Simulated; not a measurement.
# Sr2Co2O6, PBE: a self-consistent calculation at fixed positions

Program: an electronic-structure code (development build), plane waves with its own PAW datasets. The cell is a slab in vacuum. It was generated, and needn't be a real material.

## Input

Lengths are in Å, energies in eV and positions fractional. Keys for the starting density, mixing and convergence are left out.

```yaml
crystal:
  lattice:
    - [3.99519, 0.0, 0.0]
    - [-0.002141, -3.799735, 0.0]
    - [0.0, 0.0, 17.689766]
  atoms:
    - { symbol: Sr, position: [0.001163, 0.030605, 0.05963] }
    - { symbol: Sr, position: [0.014014, 0.009007, 0.263753] }
    - { symbol: Co, position: [0.468078, 0.533262, 0.166908] }
    - { symbol: Co, position: [0.451043, 0.544255, 0.375822] }
    - { symbol: O, position: [0.532474, 0.499662, 0.055504] }
    - { symbol: O, position: [0.458619, 0.529949, 0.278377] }
    - { symbol: O, position: [0.492242, 0.04441, 0.163659] }
    - { symbol: O, position: [0.449228, 0.060779, 0.380799] }
    - { symbol: O, position: [0.965307, 0.46758, 0.152267] }
    - { symbol: O, position: [0.997228, 0.545091, 0.378172] }
kpoints:
  mp_grid: { grid: [5, 5, 1], shift: [0.5, 0.5, 0.0] }
magnetization:
  spin_polarized: false
scf:
  occupations: { method: cold, width: 0.0521 }
  lower_state_search: "off"
hamiltonian:
  pseudopotentials: { kind: paw }
  xc: pbe
basis:
  ecutwfc: 420
```

## Result

- Free energy: -20743.8383 eV per cell, -2074.3838 eV per atom (its zero depends on the PAW datasets)
- Energy extrapolated to zero smearing: -20743.8389 eV per cell
- Valence electrons: 90
- k-points at the start of the run: 13
- Spin: not polarised

Electrons near each atom are the smooth valence density's integral over a sphere (radii in Å: Sr 1.40, Co 1.39, O 0.95). The spheres may overlap, only waves up to 11 Å⁻¹ are summed, and the values aren't ionic charges.

| Atom | Electrons |
|---|---|
| Sr 1 | 8.07 |
| Sr 2 | 8.07 |
| Co 3 | 17.35 |
| Co 4 | 17.69 |
| O 5 | 5.52 |
| O 6 | 5.71 |
| O 7 | 5.64 |
| O 8 | 5.53 |
| O 9 | 5.61 |
| O 10 | 5.52 |

Long-wave Fourier components of the smooth valence density, as its integral over the cell times exp(-iG·r), in electrons:

| h k l | d, Å | Re | Im |
|---|---|---|---|
| 0 0 1 | 17.690 | 6.97 | -65.7 |
| 0 0 2 | 8.845 | -15.2 | -3.23 |
| 0 0 3 | 5.897 | 2.53 | -21.1 |
| 0 0 4 | 4.422 | -27.4 | 3.93 |
| 1 0 0 | 3.995 | -24.4 | -8.49 |
| 1 0 1 | 3.897 | -3.43 | 23.7 |
| 1 0 -1 | 3.897 | 10.9 | -14.9 |
| 0 1 0 | 3.800 | -25.1 | 3.16 |
| 0 1 1 | 3.715 | 6.01 | 16.1 |
| 0 1 -1 | 3.715 | 0.16 | -22.7 |
| 1 0 2 | 3.641 | 11.5 | 0.70 |
| 1 0 -2 | 3.641 | 1.20 | 6.14 |
| 0 0 5 | 3.538 | 17.9 | 17.3 |
| 0 1 2 | 3.491 | 1.32 | -4.30 |

This state isn't known to be the ground state.
